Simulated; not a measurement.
# BiSn3, r2SCAN: a self-consistent calculation at fixed positions

Program: an electronic-structure code (development build), plane waves with its own PAW datasets. The cell is a known structure type with other elements put in, then strained and with its atoms displaced. It was generated, and needn't be a real material.

## Input

Lengths are in Å, energies in eV and positions fractional. Keys for the starting density, mixing and convergence are left out.

```yaml
crystal:
  lattice:
    - [4.728427, -0.003313, -0.011681]
    - [-0.003313, 4.734258, -0.001447]
    - [-0.011681, -0.001447, 4.741365]
  atoms:
    - { symbol: Bi, position: [0.956474, 0.033501, 0.999016] }
    - { symbol: Sn, position: [0.106816, 0.517551, 0.390301] }
    - { symbol: Sn, position: [0.528792, 0.022747, 0.514059] }
    - { symbol: Sn, position: [0.548694, 0.519311, 0.979945] }
kpoints:
  mp_grid: { grid: [4, 4, 4], shift: [0.0, 0.5, 0.5] }
magnetization:
  spin_polarized: false
scf:
  occupations: { method: cold, width: 0.0228 }
  lower_state_search: "off"
hamiltonian:
  pseudopotentials: { kind: paw }
  xc: r2scan
basis:
  ecutwfc: 500
```

## Result

- Free energy: -30525.7282 eV per cell, -7631.4320 eV per atom (its zero depends on the PAW datasets)
- Energy extrapolated to zero smearing: -30525.7279 eV per cell
- Valence electrons: 57
- k-points at the start of the run: 32
- Spin: not polarised

Electrons near each atom are the smooth valence density's integral over a sphere (radii in Å: Bi 1.40, Sn 1.40). The spheres may overlap, only waves up to 11 Å⁻¹ are summed, and the values aren't ionic charges.

| Atom | Electrons |
|---|---|
| Bi 1 | 12.89 |
| Sn 2 | 12.24 |
| Sn 3 | 12.20 |
| Sn 4 | 12.24 |

Long-wave Fourier components of the smooth valence density, as its integral over the cell times exp(-iG·r), in electrons:

| h k l | d, Å | Re | Im |
|---|---|---|---|
| 0 0 1 | 4.741 | 2.76 | -4.53 |
| 0 1 0 | 4.734 | 0.11 | -1.37 |
| 1 0 0 | 4.728 | -1.73 | 1.52 |
| 1 0 -1 | 3.356 | 7.43 | 14.0 |
| 0 1 -1 | 3.351 | -2.71 | -5.61 |
| 0 1 1 | 3.349 | -1.49 | 5.07 |
| 1 -1 0 | 3.348 | 0.13 | 7.55 |
| 1 1 0 | 3.343 | 2.14 | 5.97 |
| 1 0 1 | 3.340 | -0.62 | 1.51 |
| 1 -1 -1 | 2.739 | 23.2 | -5.73 |
| 1 1 -1 | 2.737 | 21.4 | -12.7 |
| 1 -1 1 | 2.731 | 28.5 | 2.92 |
| 1 1 1 | 2.727 | 28.4 | -5.39 |
| 0 0 2 | 2.371 | 19.6 | 6.82 |

This state isn't known to be the ground state.
